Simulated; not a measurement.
# Ag6HfCs2, r2SCAN: a self-consistent calculation at fixed positions

Program: an electronic-structure code (development build), plane waves with its own PAW datasets. The cell is a known structure type with other elements put in, at an estimated volume. It was generated, and needn't be a real material.

## Input

Lengths are in Å, energies in eV and positions fractional. Keys for the starting density, mixing and convergence are left out.

```yaml
crystal:
  lattice:
    - [0.0, 4.935165, 4.935165]
    - [4.935165, 0.0, 4.935165]
    - [4.935165, 4.935165, 0.0]
  atoms:
    - { symbol: Ag, position: [0.7563, 0.2437, 0.2437] }
    - { symbol: Ag, position: [0.2437, 0.7563, 0.2437] }
    - { symbol: Ag, position: [0.2437, 0.7563, 0.7563] }
    - { symbol: Ag, position: [0.7563, 0.2437, 0.7563] }
    - { symbol: Ag, position: [0.2437, 0.2437, 0.7563] }
    - { symbol: Ag, position: [0.7563, 0.7563, 0.2437] }
    - { symbol: Hf, position: [0.0, 0.0, 0.0] }
    - { symbol: Cs, position: [0.25, 0.25, 0.25] }
    - { symbol: Cs, position: [0.75, 0.75, 0.75] }
kpoints:
  mp_grid: { grid: [3, 3, 3], shift: [0.0, 0.0, 0.0] }
magnetization:
  spin_polarized: false
scf:
  occupations: { method: fermi_dirac, width: 0.0562 }
  lower_state_search: "off"
hamiltonian:
  pseudopotentials: { kind: paw }
  xc: r2scan
basis:
  ecutwfc: 500
```

## Result

- Free energy: -72720.1536 eV per cell, -8080.0171 eV per atom (its zero depends on the PAW datasets)
- Energy extrapolated to zero smearing: -72720.1261 eV per cell
- Valence electrons: 158
- k-points at the start of the run: 4
- Spin: not polarised

Electrons near each atom are the smooth valence density's integral over a sphere (radii in Å: Ag 1.40, Hf 1.40, Cs 1.40). The spheres may overlap, only waves up to 11 Å⁻¹ are summed, and the values aren't ionic charges.

| Atom | Electrons |
|---|---|
| Ag 1 | 18.18 |
| Ag 2 | 18.18 |
| Ag 3 | 18.18 |
| Ag 4 | 18.18 |
| Ag 5 | 18.18 |
| Ag 6 | 18.18 |
| Hf 7 | 24.65 |
| Cs 8 | 6.74 |
| Cs 9 | 6.74 |

Long-wave Fourier components of the smooth valence density, as its integral over the cell times exp(-iG·r), in electrons:

| h k l | d, Å | Re | Im |
|---|---|---|---|
| 0 0 1 | 5.699 | 26.9 | 0.00 |
| 0 1 0 | 5.699 | 26.9 | 0.00 |
| 1 0 0 | 5.699 | 26.9 | 0.00 |
| 1 1 1 | 5.699 | 26.9 | 0.00 |
| 0 1 1 | 4.935 | 42.7 | 0.00 |
| 1 0 1 | 4.935 | 42.7 | 0.00 |
| 1 1 0 | 4.935 | 42.7 | 0.00 |
| 0 1 -1 | 3.490 | -0.99 | 0.00 |
| 1 0 -1 | 3.490 | -0.99 | 0.00 |
| 1 1 2 | 3.490 | -0.99 | 0.00 |
| 1 2 1 | 3.490 | -0.99 | 0.00 |
| 1 -1 0 | 3.490 | -0.99 | 0.00 |
| 2 1 1 | 3.490 | -0.99 | 0.00 |
| 0 1 2 | 2.976 | 16.2 | 0.00 |

This state isn't known to be the ground state.
